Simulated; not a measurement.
# Hf2Hg2S2, HSE06: a self-consistent calculation at fixed positions

Program: an electronic-structure code (development build), plane waves with its own PAW datasets. The cell is a known structure type with other elements put in, at an estimated volume. It was generated, and needn't be a real material.

## Input

Lengths are in Å, energies in eV and positions fractional. Keys for the starting density, mixing and convergence are left out.

```yaml
crystal:
  lattice:
    - [3.701164, 0.0, 0.0]
    - [0.0, 3.701164, 0.0]
    - [0.0, 0.0, 8.483109]
  atoms:
    - { symbol: Hf, position: [0.0, 0.5, 0.259] }
    - { symbol: Hf, position: [0.5, 0.0, 0.741] }
    - { symbol: Hg, position: [0.0, 0.0, 0.0] }
    - { symbol: Hg, position: [0.5, 0.5, 0.0] }
    - { symbol: S, position: [0.0, 0.5, 0.615] }
    - { symbol: S, position: [0.5, 0.0, 0.385] }
kpoints:
  mp_grid: { grid: [3, 3, 1], shift: [0, 0, 0] }
magnetization:
  spin_polarized: false
scf:
  occupations: { method: fermi_dirac, width: 0.0711 }
hamiltonian:
  pseudopotentials: { kind: paw }
  xc: hse06
basis:
  ecutwfc: 420
```

## Result

The hybrid ran on the mesh above. Its free energy and density were then corrected to a 5×5×2 mesh, by adding the change that a PBE run showed between the two meshes.

- Free energy: -60884.1345 eV per cell, -10147.3557 eV per atom (its zero depends on the PAW datasets)
- Valence electrons: 104
- k-points at the start of the run: 3
- Spin: not polarised

Electrons near each atom are the smooth valence density's integral over a sphere (radii in Å: Hf 1.40, Hg 1.40, S 1.32). The spheres may overlap, only waves up to 11 Å⁻¹ are summed, and the values aren't ionic charges.

| Atom | Electrons |
|---|---|
| Hf 1 | 23.74 |
| Hf 2 | 23.74 |
| Hg 3 | 19.14 |
| Hg 4 | 19.14 |
| S 5 | 5.31 |
| S 6 | 5.31 |

Long-wave Fourier components of the smooth valence density, as its integral over the cell times exp(-iG·r), in electrons:

| h k l | d, Å | Re | Im |
|---|---|---|---|
| 0 0 1 | 8.483 | 26.5 | 0.00 |
| 0 0 2 | 4.242 | -9.01 | 0.00 |
| 0 1 1 | 3.392 | 0.00 | 32.9 |
| 0 1 -1 | 3.392 | 0.00 | -32.9 |
| 1 0 1 | 3.392 | 0.00 | -32.9 |
| 1 0 -1 | 3.392 | 0.00 | 32.9 |
| 0 0 3 | 2.828 | 31.6 | 0.00 |
| 0 1 2 | 2.789 | 0.00 | 0.89 |
| 0 1 -2 | 2.789 | 0.00 | -0.89 |
| 1 0 2 | 2.789 | 0.00 | -0.89 |
| 1 0 -2 | 2.789 | 0.00 | 0.89 |
| 1 1 0 | 2.617 | -13.3 | 0.00 |
| 1 -1 0 | 2.617 | -13.3 | 0.00 |
| 1 1 1 | 2.501 | 25.3 | 0.00 |

This state isn't known to be the ground state.
